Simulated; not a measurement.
# P2O7Cu2, r2SCAN +U: a self-consistent calculation at fixed positions

Program: an electronic-structure code (development build), plane waves with its own PAW datasets. The cell is strained, with displaced atoms. It was generated, and needn't be a real material.

## Input

Lengths are in Å, energies in eV and positions fractional. Keys for the starting density, mixing and convergence are left out.

```yaml
crystal:
  lattice:
    - [3.461992, 4.088778, -0.181339]
    - [3.550317, -4.163056, 0.136064]
    - [1.54732, 0.153234, -4.31016]
  atoms:
    - { symbol: P, position: [0.183942, 0.192299, 0.095454] }
    - { symbol: P, position: [0.795779, 0.80176, 0.92173] }
    - { symbol: O, position: [0.001368, 0.971348, 0.002377] }
    - { symbol: O, position: [0.367276, 0.049428, 0.30416] }
    - { symbol: O, position: [0.98688, 0.672152, 0.713472] }
    - { symbol: O, position: [0.652815, 0.914679, 0.664598] }
    - { symbol: O, position: [0.024461, 0.357042, 0.23663] }
    - { symbol: O, position: [0.343937, 0.3609, 0.824744] }
    - { symbol: O, position: [0.643562, 0.6635, 0.215271] }
    - { symbol: Cu, position: [0.288835, 0.699915, 0.527191] }
    - { symbol: Cu, position: [0.690918, 0.308424, 0.52243] }
kpoints:
  mp_grid: { grid: [4, 4, 4], shift: [0.5, 0.0, 0.5] }
magnetization:
  spin_polarized: true
scf:
  occupations: { method: fermi_dirac }
hamiltonian:
  pseudopotentials: { kind: paw }
  xc: r2scan
  hubbard:
    projectors: all-electron-ortho-atomic
    sites: [{ species: Cu, l: d, u_eff: 2.73 }]
basis:
  ecutwfc: 500
```

## Result

- Free energy: -18756.5181 eV per cell, -1705.1380 eV per atom (its zero depends on the PAW datasets)
- Energy extrapolated to zero smearing: -18756.5170 eV per cell
- Valence electrons: 90
- k-points at the start of the run: 32
- Spin: collinear
- Total spin moment of the cell: about 0.0 μB

Electrons near each atom are the smooth valence density's integral over a sphere (radii in Å: P 1.39, O 0.95, Cu 1.40). The spheres may overlap, only waves up to 11 Å⁻¹ are summed, and the values aren't ionic charges. The spin moments are the program's own, from other spheres that don't overlap.

| Atom | Electrons | Spin moment, μB |
|---|---|---|
| P 1 | 9.96 | 0.00 |
| P 2 | 10.34 | 0.00 |
| O 3 | 6.16 | 0.00 |
| O 4 | 5.72 | 0.10 |
| O 5 | 6.16 | 0.05 |
| O 6 | 5.76 | -0.09 |
| O 7 | 6.03 | -0.06 |
| O 8 | 6.12 | -0.01 |
| O 9 | 6.11 | 0.00 |
| Cu 10 | 19.61 | 0.64 |
| Cu 11 | 18.42 | -0.70 |

Long-wave Fourier components of the smooth valence density, as its integral over the cell times exp(-iG·r), in electrons:

| h k l | d, Å | Re | Im |
|---|---|---|---|
| 0 1 0 | 5.260 | -6.18 | 3.58 |
| 1 0 0 | 5.026 | -4.98 | -0.80 |
| 0 0 1 | 4.290 | -24.0 | 3.71 |
| 1 -1 0 | 4.116 | -12.3 | -1.67 |
| 1 0 1 | 3.922 | 13.4 | -1.92 |
| 0 1 1 | 3.769 | 3.93 | -4.21 |
| 1 1 0 | 3.290 | 14.1 | 2.24 |
| 1 1 1 | 3.198 | -44.4 | 5.36 |
| 1 -1 1 | 3.093 | 34.6 | -0.14 |
| 0 1 -1 | 3.008 | 15.4 | -0.06 |
| 1 -1 -1 | 2.861 | 32.1 | 4.22 |
| 1 0 -1 | 2.853 | 14.6 | -0.81 |
| 0 2 0 | 2.630 | -19.6 | 4.75 |
| 1 -2 0 | 2.575 | 19.3 | -0.74 |

This state isn't known to be the ground state.
